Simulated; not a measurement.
# F6ReK, a composed functional: a self-consistent calculation at fixed positions

Program: an electronic-structure code (development build), plane waves with its own PAW datasets. The cell is a known structure type with other elements put in, at an estimated volume. It was generated, and needn't be a real material.

## Input

Lengths are in Å, energies in eV and positions fractional. Keys for the starting density, mixing and convergence are left out.

```yaml
crystal:
  lattice:
    - [3.58410426, 2.06928368, 2.35138043]
    - [-3.58410426, 2.06928368, 2.35138043]
    - [0.0, -4.13856735, 2.35138043]
  atoms:
    - { symbol: F, position: [0.269, 0.269, 0.918] }
    - { symbol: F, position: [0.918, 0.269, 0.269] }
    - { symbol: F, position: [0.269, 0.918, 0.269] }
    - { symbol: F, position: [0.731, 0.731, 0.082] }
    - { symbol: F, position: [0.082, 0.731, 0.731] }
    - { symbol: F, position: [0.731, 0.082, 0.731] }
    - { symbol: Re, position: [0.0, 0.0, 0.0] }
    - { symbol: K, position: [0.5, 0.5, 0.5] }
kpoints:
  mp_grid: { grid: [4, 4, 4], shift: [0.5, 0.5, 0.5] }
magnetization:
  spin_polarized: false
scf:
  occupations: { method: fermi_dirac }
  lower_state_search: "off"
hamiltonian:
  pseudopotentials: { kind: paw }
  xc: { exchange: r2scan, correlation: pbesol }
basis:
  ecutwfc: 500
```

## Result

- Free energy: -17309.2488 eV per cell, -2163.6561 eV per atom (its zero depends on the PAW datasets)
- Energy extrapolated to zero smearing: -17309.0708 eV per cell
- Valence electrons: 66
- k-points at the start of the run: 10
- Spin: not polarised

Electrons near each atom are the smooth valence density's integral over a sphere (radii in Å: F 0.96, Re 1.40, K 1.40). The spheres may overlap, only waves up to 11 Å⁻¹ are summed, and the values aren't ionic charges.

| Atom | Electrons |
|---|---|
| F 1 | 6.85 |
| F 2 | 6.85 |
| F 3 | 6.85 |
| F 4 | 6.85 |
| F 5 | 6.85 |
| F 6 | 6.85 |
| Re 7 | 15.78 |
| K 8 | 7.84 |

Long-wave Fourier components of the smooth valence density, as the integral over the cell of the density times exp(-iG·r), in electrons:

| h k l | d, Å | Re | Im |
|---|---|---|---|
| 0 1 0 | 4.660 | 12.3 | 0.00 |
| 1 0 0 | 4.660 | 12.3 | 0.00 |
| 0 0 1 | 4.660 | 12.3 | 0.00 |
| 0 1 -1 | 3.584 | 12.9 | 0.00 |
| 1 0 -1 | 3.584 | 12.9 | 0.00 |
| 1 -1 0 | 3.584 | 12.9 | 0.00 |
| 0 1 1 | 3.067 | 11.1 | 0.00 |
| 1 0 1 | 3.067 | 11.1 | 0.00 |
| 1 1 0 | 3.067 | 11.1 | 0.00 |
| 1 1 -1 | 2.841 | 13.5 | 0.00 |
| 1 -1 1 | 2.841 | 13.5 | 0.00 |
| 1 -1 -1 | 2.841 | 13.5 | 0.00 |
| 1 1 1 | 2.351 | -24.8 | 0.00 |
| 0 2 0 | 2.330 | -3.53 | 0.00 |

This state isn't known to be the ground state.
